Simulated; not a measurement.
# WC, a composed functional: a self-consistent calculation at fixed positions

Program: an electronic-structure code (development build), plane waves with its own PAW datasets. The cell matches entry 2102253 of the Crystallography Open Database, at 1.007 times its volume per atom.

## Input

Lengths are in Å, energies in eV and positions fractional. Keys for the starting density, mixing and convergence are left out.

```yaml
crystal:
  lattice:
    - [2.90540667, 0.0, 0.0]
    - [-1.45270333, 2.51615834, 0.0]
    - [0.0, 0.0, 2.83665507]
  atoms:
    - { symbol: W, position: [0.0, 0.0, 0.0] }
    - { symbol: C, position: [0.66667, 0.33333, 0.5] }
kpoints:
  mp_grid: { grid: [7, 7, 6], shift: [0.0, 0.0, 0.0] }
magnetization:
  spin_polarized: false
scf:
  occupations: { method: gaussian, width: 0.1753 }
  lower_state_search: "off"
hamiltonian:
  pseudopotentials: { kind: paw }
  xc:
    exchange: { pbe: { weight: 1.0, kappa: 0.711, mu: 0.2071 } }
    correlation: pbe
basis:
  ecutwfc: 420
```

## Result

- Free energy: -10614.3771 eV per cell, -5307.1885 eV per atom (its zero depends on the PAW datasets)
- Energy extrapolated to zero smearing: -10614.3738 eV per cell
- Valence electrons: 18
- k-points at the start of the run: 32
- Spin: not polarised

Electrons near each atom are the smooth valence density's integral over a sphere (radii in Å: W 1.40, C 1.06). The spheres may overlap, only waves up to 11 Å⁻¹ are summed, and the values aren't ionic charges.

| Atom | Electrons |
|---|---|
| W 1 | 12.99 |
| C 2 | 4.09 |

Long-wave Fourier components of the smooth valence density, as its integral over the cell times exp(-iG·r), in electrons:

| h k l | d, Å | Re | Im |
|---|---|---|---|
| 0 0 1 | 2.837 | 4.61 | 0.00 |
| 0 1 0 | 2.516 | 4.84 | -1.62 |
| 1 0 0 | 2.516 | 4.84 | 1.62 |
| 1 -1 0 | 2.516 | 4.84 | -1.62 |
| 0 1 1 | 1.882 | 3.91 | 0.92 |
| 0 1 -1 | 1.882 | 3.91 | 0.92 |
| 1 0 1 | 1.882 | 3.91 | -0.92 |
| 1 0 -1 | 1.882 | 3.91 | -0.92 |
| 1 -1 1 | 1.882 | 3.91 | 0.92 |
| 1 -1 -1 | 1.882 | 3.91 | 0.92 |
| 1 1 0 | 1.453 | 2.05 | 0.00 |
| 1 -2 0 | 1.453 | 2.05 | 0.00 |
| 2 -1 0 | 1.453 | 2.05 | 0.00 |
| 0 0 2 | 1.418 | 1.86 | 0.00 |

This state isn't known to be the ground state.
